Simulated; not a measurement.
# CaSe6Ti, PBE0: a self-consistent calculation at fixed positions

Program: an electronic-structure code (development build), plane waves with its own PAW datasets. The cell is a known structure type with other elements put in, at an estimated volume. It was generated, and needn't be a real material.

## Input

Lengths are in Å, energies in eV and positions fractional. Keys for the starting density, mixing and convergence are left out.

```yaml
crystal:
  lattice:
    - [3.592159, 2.073929, 5.865969]
    - [-3.592159, 2.073929, 5.865969]
    - [-3.592159, -6.221798, 0.0]
  atoms:
    - { symbol: Ca, position: [0.0, 0.5, 0.5] }
    - { symbol: Se, position: [0.468, 0.724, 0.234] }
    - { symbol: Se, position: [0.958, 0.234, 0.724] }
    - { symbol: Se, position: [0.958, 0.234, 0.234] }
    - { symbol: Se, position: [0.532, 0.276, 0.766] }
    - { symbol: Se, position: [0.042, 0.766, 0.766] }
    - { symbol: Se, position: [0.042, 0.766, 0.276] }
    - { symbol: Ti, position: [0.0, 0.0, 0.0] }
kpoints:
  mp_grid: { grid: [2, 2, 2], shift: [0, 0, 0] }
magnetization:
  spin_polarized: false
scf:
  occupations: { method: fermi_dirac }
hamiltonian:
  pseudopotentials: { kind: paw }
  xc: pbe0
basis:
  ecutwfc: 420
```

## Result

The hybrid ran on the mesh above. Its free energy and density were then corrected to a 4×3×3 mesh, by adding the change that a PBE run showed between the two meshes.

- Free energy: -37140.2067 eV per cell, -4642.5258 eV per atom (its zero depends on the PAW datasets)
- Valence electrons: 118
- k-points at the start of the run: 4
- Spin: not polarised

Electrons near each atom are the smooth valence density's integral over a sphere (radii in Å: Ca 1.40, Se 1.40, Ti 1.40). The spheres may overlap, only waves up to 11 Å⁻¹ are summed, and the values aren't ionic charges.

| Atom | Electrons |
|---|---|
| Ca 1 | 8.69 |
| Se 2 | 14.90 |
| Se 3 | 14.90 |
| Se 4 | 14.90 |
| Se 5 | 14.90 |
| Se 6 | 14.90 |
| Se 7 | 14.90 |
| Ti 8 | 11.37 |

Long-wave Fourier components of the smooth valence density, as its integral over the cell times exp(-iG·r), in electrons:

| h k l | d, Å | Re | Im |
|---|---|---|---|
| 0 1 0 | 5.866 | 3.11 | 0.00 |
| 0 0 1 | 5.866 | 3.11 | 0.00 |
| 1 0 -1 | 5.866 | 3.11 | 0.00 |
| 1 1 0 | 5.866 | 32.4 | 0.00 |
| 0 1 1 | 5.080 | 43.5 | 0.00 |
| 1 1 -1 | 5.080 | 43.5 | 0.00 |
| 1 0 0 | 5.080 | 43.5 | 0.00 |
| 0 1 -1 | 3.592 | -9.14 | 0.00 |
| 1 0 -2 | 3.592 | -9.13 | 0.00 |
| 1 -1 -1 | 3.592 | -9.14 | 0.00 |
| 1 2 0 | 3.592 | -7.70 | 0.00 |
| 1 1 1 | 3.592 | -7.68 | 0.00 |
| 2 1 -1 | 3.592 | -7.68 | 0.00 |
| 1 1 -2 | 3.063 | -6.43 | 0.00 |

This state isn't known to be the ground state.
